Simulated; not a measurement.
# Os4Cr12, PBE +U: a self-consistent calculation at fixed positions

Program: an electronic-structure code (development build), plane waves with its own PAW datasets. The cell is a slab in vacuum. It was generated, and needn't be a real material.

## Input

Lengths are in Å, energies in eV and positions fractional. Keys for the starting density, mixing and convergence are left out.

```yaml
crystal:
  lattice:
    - [4.809805, 0.0, 0.0]
    - [0.038717, 4.776116, 0.0]
    - [0.0, 0.0, 25.11916148]
  atoms:
    - { symbol: Os, position: [0.988083, 0.999262, 0.34392664] }
    - { symbol: Os, position: [0.092713, 0.920921, 0.52130162] }
    - { symbol: Os, position: [0.551254, 0.477975, 0.4308836] }
    - { symbol: Os, position: [0.620021, 0.42119, 0.61590212] }
    - { symbol: Cr, position: [0.276001, 0.96837, 0.43481286] }
    - { symbol: Cr, position: [0.360158, 0.931473, 0.60851182] }
    - { symbol: Cr, position: [0.513274, 0.739575, 0.34130854] }
    - { symbol: Cr, position: [0.582014, 0.691519, 0.52133816] }
    - { symbol: Cr, position: [0.774693, 0.978664, 0.43082837] }
    - { symbol: Cr, position: [0.86984, 0.930834, 0.6147881] }
    - { symbol: Cr, position: [0.51503, 0.237632, 0.33838709] }
    - { symbol: Cr, position: [0.585058, 0.183899, 0.52443551] }
    - { symbol: Cr, position: [0.064666, 0.468497, 0.47371033] }
    - { symbol: Cr, position: [0.114845, 0.407573, 0.66161291] }
    - { symbol: Cr, position: [0.03757, 0.490652, 0.38536146] }
    - { symbol: Cr, position: [0.066257, 0.441995, 0.56914529] }
kpoints:
  mp_grid: { grid: [4, 4, 1], shift: [0.0, 0.0, 0.0] }
magnetization:
  spin_polarized: false
scf:
  occupations: { method: fermi_dirac, width: 0.0491 }
  lower_state_search: "off"
hamiltonian:
  pseudopotentials: { kind: paw }
  xc: pbe
  hubbard:
    projectors: all-electron-ortho-atomic
    sites:
      - { species: Cr, l: d, u_eff: 5.15 }
      - { species: Os, l: d, u_eff: 3.97 }
efield:
  axis: 3
  dipole_correction: true
  amplitude: 0.277
basis:
  ecutwfc: 420
```

## Result

- Free energy: -85975.5311 eV per cell, -5373.4707 eV per atom (its zero depends on the PAW datasets)
- Energy extrapolated to zero smearing: -85975.4860 eV per cell
- Valence electrons: 232
- k-points at the start of the run: 10
- Spin: not polarised

Electrons near each atom are the smooth valence density's integral over a sphere (radii in Å: Os 1.40, Cr 1.40). The spheres may overlap, only waves up to 11 Å⁻¹ are summed, and the values aren't ionic charges.

| Atom | Electrons |
|---|---|
| Os 1 | 14.99 |
| Os 2 | 15.28 |
| Os 3 | 15.23 |
| Os 4 | 15.04 |
| Cr 5 | 13.83 |
| Cr 6 | 13.60 |
| Cr 7 | 13.46 |
| Cr 8 | 13.81 |
| Cr 9 | 13.83 |
| Cr 10 | 13.51 |
| Cr 11 | 13.43 |
| Cr 12 | 13.70 |
| Cr 13 | 13.81 |
| Cr 14 | 13.05 |
| Cr 15 | 13.64 |
| Cr 16 | 13.77 |

Eigenvalues of the Hubbard occupation matrices (for one spin):

- Os 1 5d: 0.65 0.70 0.74 0.75 0.80
- Os 2 5d: 0.68 0.69 0.72 0.74 0.75
- Os 3 5d: 0.69 0.71 0.72 0.74 0.75
- Os 4 5d: 0.69 0.69 0.73 0.74 0.79
- Cr 5 3d: 0.20 0.27 0.47 0.80 0.81
- Cr 6 3d: 0.13 0.18 0.61 0.80 0.83
- Cr 7 3d: 0.08 0.17 0.45 0.86 0.92
- Cr 8 3d: 0.18 0.38 0.46 0.75 0.80
- Cr 9 3d: 0.19 0.33 0.36 0.81 0.84
- Cr 10 3d: 0.12 0.15 0.50 0.82 0.91
- Cr 11 3d: 0.07 0.11 0.52 0.86 0.91
- Cr 12 3d: 0.16 0.32 0.45 0.76 0.85
- Cr 13 3d: 0.16 0.30 0.36 0.84 0.86
- Cr 14 3d: 0.11 0.13 0.20 0.94 0.96
- Cr 15 3d: 0.14 0.20 0.69 0.73 0.77
- Cr 16 3d: 0.14 0.27 0.67 0.71 0.79

Long-wave Fourier components of the smooth valence density, as its integral over the cell times exp(-iG·r), in electrons:

| h k l | d, Å | Re | Im |
|---|---|---|---|
| 0 0 1 | 25.119 | -184 | -14.0 |
| 0 0 2 | 12.560 | 75.3 | 12.4 |
| 0 0 3 | 8.373 | 18.4 | 2.84 |
| 0 0 4 | 6.280 | -47.3 | -14.3 |
| 0 0 5 | 5.024 | 20.5 | 8.53 |
| 1 0 0 | 4.810 | 0.32 | 0.34 |
| 0 1 0 | 4.776 | 1.33 | -1.25 |
| 1 0 1 | 4.724 | 3.07 | 8.82 |
| 1 0 -1 | 4.724 | -4.56 | -10.4 |
| 0 1 1 | 4.692 | 3.04 | -11.5 |
| 0 1 -1 | 4.692 | -5.20 | 8.51 |
| 1 0 2 | 4.492 | -1.45 | -6.91 |
| 1 0 -2 | 4.492 | 3.83 | 9.30 |
| 0 1 2 | 4.464 | -3.62 | 14.4 |

This state isn't known to be the ground state.
